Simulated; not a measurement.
# P2Cd4Be, PBE: a self-consistent calculation at fixed positions

Program: an electronic-structure code (development build), plane waves with its own PAW datasets. The cell is a known structure type with other elements put in, then strained and with its atoms displaced. It was generated, and needn't be a real material.

## Input

Lengths are in Å, energies in eV and positions fractional. Keys for the starting density, mixing and convergence are left out.

```yaml
crystal:
  lattice:
    - [4.994329, 0.09752, 0.026967]
    - [-2.412709, 4.31012, 0.010032]
    - [-0.015875, -2.865209, 7.434048]
  atoms:
    - { symbol: P, position: [0.072465, 0.166642, 0.247513] }
    - { symbol: P, position: [0.901309, 0.820917, 0.768172] }
    - { symbol: Cd, position: [0.369636, 0.767295, 0.145051] }
    - { symbol: Cd, position: [0.637387, 0.240232, 0.86391] }
    - { symbol: Cd, position: [0.236414, 0.430253, 0.638662] }
    - { symbol: Cd, position: [0.766416, 0.550705, 0.378335] }
    - { symbol: Be, position: [0.97227, 0.965532, 0.014699] }
kpoints:
  mp_grid: { grid: [4, 5, 3], shift: [0.0, 0.0, 0.0] }
magnetization:
  spin_polarized: false
scf:
  occupations: { method: fermi_dirac }
  lower_state_search: "off"
hamiltonian:
  pseudopotentials: { kind: paw }
  xc: pbe
basis:
  ecutwfc: 420
```

## Result

- Free energy: -34619.1303 eV per cell, -4945.5900 eV per atom (its zero depends on the PAW datasets)
- Energy extrapolated to zero smearing: -34619.0788 eV per cell
- Valence electrons: 92
- k-points at the start of the run: 31
- Spin: not polarised

Electrons near each atom are the smooth valence density's integral over a sphere (radii in Å: P 1.39, Cd 1.40, Be 1.31). The spheres may overlap, only waves up to 11 Å⁻¹ are summed, and the values aren't ionic charges.

| Atom | Electrons |
|---|---|
| P 1 | 4.54 |
| P 2 | 4.48 |
| Cd 3 | 18.60 |
| Cd 4 | 18.60 |
| Cd 5 | 18.60 |
| Cd 6 | 18.60 |
| Be 7 | 2.79 |

Long-wave Fourier components of the smooth valence density, as its integral over the cell times exp(-iG·r), in electrons:

| h k l | d, Å | Re | Im |
|---|---|---|---|
| 0 0 1 | 7.449 | 0.43 | 0.51 |
| 1 0 0 | 4.334 | -12.1 | 1.08 |
| 0 1 -1 | 4.267 | -4.72 | 2.06 |
| 1 -1 0 | 4.182 | -10.4 | -0.47 |
| 1 0 -1 | 4.078 | -15.9 | -0.38 |
| 0 1 0 | 4.073 | -23.0 | -1.51 |
| 1 -1 1 | 3.986 | -24.9 | 3.29 |
| 0 0 2 | 3.724 | -12.1 | 0.87 |
| 1 0 1 | 3.484 | -11.2 | 0.23 |
| 0 1 -2 | 3.418 | -17.4 | 1.24 |
| 1 -1 -1 | 3.381 | -14.6 | -1.19 |
| 0 1 1 | 3.136 | 45.1 | -0.92 |
| 1 0 -2 | 3.115 | 48.5 | 3.17 |
| 1 -1 2 | 3.090 | 43.4 | -5.60 |

This state isn't known to be the ground state.
